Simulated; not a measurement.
# TlScN3O6, PBE: a self-consistent calculation at fixed positions

Program: an electronic-structure code (development build), plane waves with its own PAW datasets. The cell is a known structure type with other elements put in, then strained and with its atoms displaced. It was generated, and needn't be a real material.

## Input

Lengths are in Å, energies in eV and positions fractional. Keys for the starting density, mixing and convergence are left out.

```yaml
crystal:
  lattice:
    - [5.227201, 0.030294, 0.102174]
    - [0.030294, 5.345246, -0.136886]
    - [0.102174, -0.136886, 5.092942]
  atoms:
    - { symbol: Tl, position: [0.020076, 0.999936, 0.001245] }
    - { symbol: Sc, position: [0.511942, 0.499356, 0.519704] }
    - { symbol: "N", position: [0.00783, 0.485254, 0.502085] }
    - { symbol: "N", position: [0.493389, 0.999279, 0.521065] }
    - { symbol: "N", position: [0.472144, 0.50351, 0.992565] }
    - { symbol: O, position: [0.003382, 0.260475, 0.511385] }
    - { symbol: O, position: [0.981962, 0.763057, 0.496899] }
    - { symbol: O, position: [0.502514, 0.996136, 0.249045] }
    - { symbol: O, position: [0.50183, 0.025501, 0.7741] }
    - { symbol: O, position: [0.258714, 0.491216, 0.014854] }
    - { symbol: O, position: [0.752031, 0.520498, 0.002258] }
kpoints:
  mp_grid: { grid: [4, 4, 4], shift: [0.5, 0.5, 0.5] }
magnetization:
  spin_polarized: false
scf:
  occupations: { method: fermi_dirac }
  lower_state_search: "off"
hamiltonian:
  pseudopotentials: { kind: paw }
  xc: pbe
basis:
  ecutwfc: 420
```

## Result

- Free energy: -18114.6055 eV per cell, -1646.7823 eV per atom (its zero depends on the PAW datasets)
- Energy extrapolated to zero smearing: -18114.4345 eV per cell
- Valence electrons: 75
- k-points at the start of the run: 32
- Spin: not polarised

Electrons near each atom are the smooth valence density's integral over a sphere (radii in Å: Tl 1.40, Sc 1.40, N 1.02, O 0.95). The spheres may overlap, only waves up to 11 Å⁻¹ are summed, and the values aren't ionic charges.

| Atom | Electrons |
|---|---|
| Tl 1 | 11.14 |
| Sc 2 | 9.29 |
| N 3 | 5.65 |
| N 4 | 5.51 |
| N 5 | 6.07 |
| O 6 | 5.98 |
| O 7 | 5.49 |
| O 8 | 5.62 |
| O 9 | 5.79 |
| O 10 | 6.20 |
| O 11 | 5.52 |

Long-wave Fourier components of the smooth valence density, as its integral over the cell times exp(-iG·r), in electrons:

| h k l | d, Å | Re | Im |
|---|---|---|---|
| 0 1 0 | 5.339 | -2.46 | -0.52 |
| 1 0 0 | 5.224 | -2.82 | -1.00 |
| 0 0 1 | 5.085 | -1.74 | 1.45 |
| 0 1 -1 | 3.783 | 1.80 | 0.95 |
| 1 1 0 | 3.759 | 1.01 | -0.52 |
| 1 0 1 | 3.719 | 0.90 | -3.47 |
| 1 -1 0 | 3.710 | 4.06 | -1.07 |
| 0 1 1 | 3.589 | 4.19 | 0.05 |
| 1 0 -1 | 3.573 | 1.47 | -0.72 |
| 1 -1 1 | 3.095 | 10.6 | 0.18 |
| 1 1 -1 | 3.035 | 9.25 | -0.34 |
| 1 1 1 | 3.010 | 9.21 | 1.05 |
| 1 -1 -1 | 2.908 | 8.48 | -0.95 |
| 0 2 0 | 2.670 | 27.9 | -0.01 |

This state isn't known to be the ground state.
